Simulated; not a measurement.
# S8Hg2K2Nd4, BLYP: a self-consistent calculation at fixed positions

Program: an electronic-structure code (development build), plane waves with its own PAW datasets. The cell is a known structure type with other elements put in, then strained and with its atoms displaced. It was generated, and needn't be a real material.

## Input

Lengths are in Å, energies in eV and positions fractional. Keys for the starting density, mixing and convergence are left out.

```yaml
crystal:
  lattice:
    - [4.06595, -0.02826, -0.035113]
    - [2.080836, -7.143889, -0.051064]
    - [0.120512, -0.067905, -13.938511]
  atoms:
    - { symbol: S, position: [0.336765, 0.149981, 0.751591] }
    - { symbol: S, position: [0.484326, 0.888745, 0.234408] }
    - { symbol: S, position: [0.937784, 0.029018, 0.98191] }
    - { symbol: S, position: [0.978194, 0.000993, 0.488752] }
    - { symbol: S, position: [0.282644, 0.458608, 0.40552] }
    - { symbol: S, position: [0.74417, 0.504248, 0.873153] }
    - { symbol: S, position: [0.67689, 0.541897, 0.611041] }
    - { symbol: S, position: [0.293756, 0.495964, 0.118423] }
    - { symbol: Hg, position: [0.807865, 0.385177, 0.72426] }
    - { symbol: Hg, position: [0.1664, 0.647233, 0.251243] }
    - { symbol: K, position: [0.110766, 0.796289, 0.746447] }
    - { symbol: K, position: [0.78211, 0.250137, 0.24408] }
    - { symbol: Nd, position: [0.283629, 0.252384, 0.932662] }
    - { symbol: Nd, position: [0.602728, 0.730074, 0.445751] }
    - { symbol: Nd, position: [0.633906, 0.717858, 0.073086] }
    - { symbol: Nd, position: [0.277151, 0.319123, 0.595696] }
kpoints:
  mp_grid: { grid: [5, 3, 2], shift: [0.0, 0.0, 0.5] }
magnetization:
  spin_polarized: false
scf:
  occupations: { method: fermi_dirac, width: 0.0229 }
  lower_state_search: "off"
hamiltonian:
  pseudopotentials: { kind: paw }
  xc: blyp
basis:
  ecutwfc: 420
```

## Result

- Free energy: -67431.9284 eV per cell, -4214.4955 eV per atom (its zero depends on the PAW datasets)
- Energy extrapolated to zero smearing: -67431.8471 eV per cell
- Valence electrons: 162
- k-points at the start of the run: 15
- Spin: not polarised

Electrons near each atom are the smooth valence density's integral over a sphere (radii in Å: S 1.32, Hg 1.40, K 1.40, Nd 1.40). The spheres may overlap, only waves up to 11 Å⁻¹ are summed, and the values aren't ionic charges.

| Atom | Electrons |
|---|---|
| S 1 | 5.62 |
| S 2 | 5.41 |
| S 3 | 5.40 |
| S 4 | 5.26 |
| S 5 | 5.40 |
| S 6 | 5.60 |
| S 7 | 6.39 |
| S 8 | 5.78 |
| Hg 9 | 19.60 |
| Hg 10 | 18.95 |
| K 11 | 7.84 |
| K 12 | 7.86 |
| Nd 13 | 11.68 |
| Nd 14 | 11.55 |
| Nd 15 | 11.68 |
| Nd 16 | 11.92 |

Long-wave Fourier components of the smooth valence density, as its integral over the cell times exp(-iG·r), in electrons:

| h k l | d, Å | Re | Im |
|---|---|---|---|
| 0 0 1 | 13.937 | -2.99 | 3.36 |
| 0 1 0 | 7.129 | -34.3 | 1.04 |
| 0 0 2 | 6.968 | -19.1 | -9.67 |
| 0 1 1 | 6.371 | 42.0 | -4.56 |
| 0 1 -1 | 6.323 | -29.7 | 1.16 |
| 0 1 2 | 5.007 | 15.6 | 10.7 |
| 0 1 -2 | 4.960 | 16.4 | -8.67 |
| 0 0 3 | 4.646 | 5.16 | 2.24 |
| 1 1 0 | 3.924 | -0.09 | -7.43 |
| 0 1 3 | 3.909 | 11.2 | -11.7 |
| 1 0 0 | 3.896 | 0.91 | -4.08 |
| 0 1 -3 | 3.876 | -20.0 | -11.5 |
| 1 1 1 | 3.796 | 17.5 | -5.92 |
| 1 0 1 | 3.765 | -9.93 | 5.95 |

A later search on this cell and these settings reached a state 1.4 meV per atom lower, so the state above isn't the ground state.
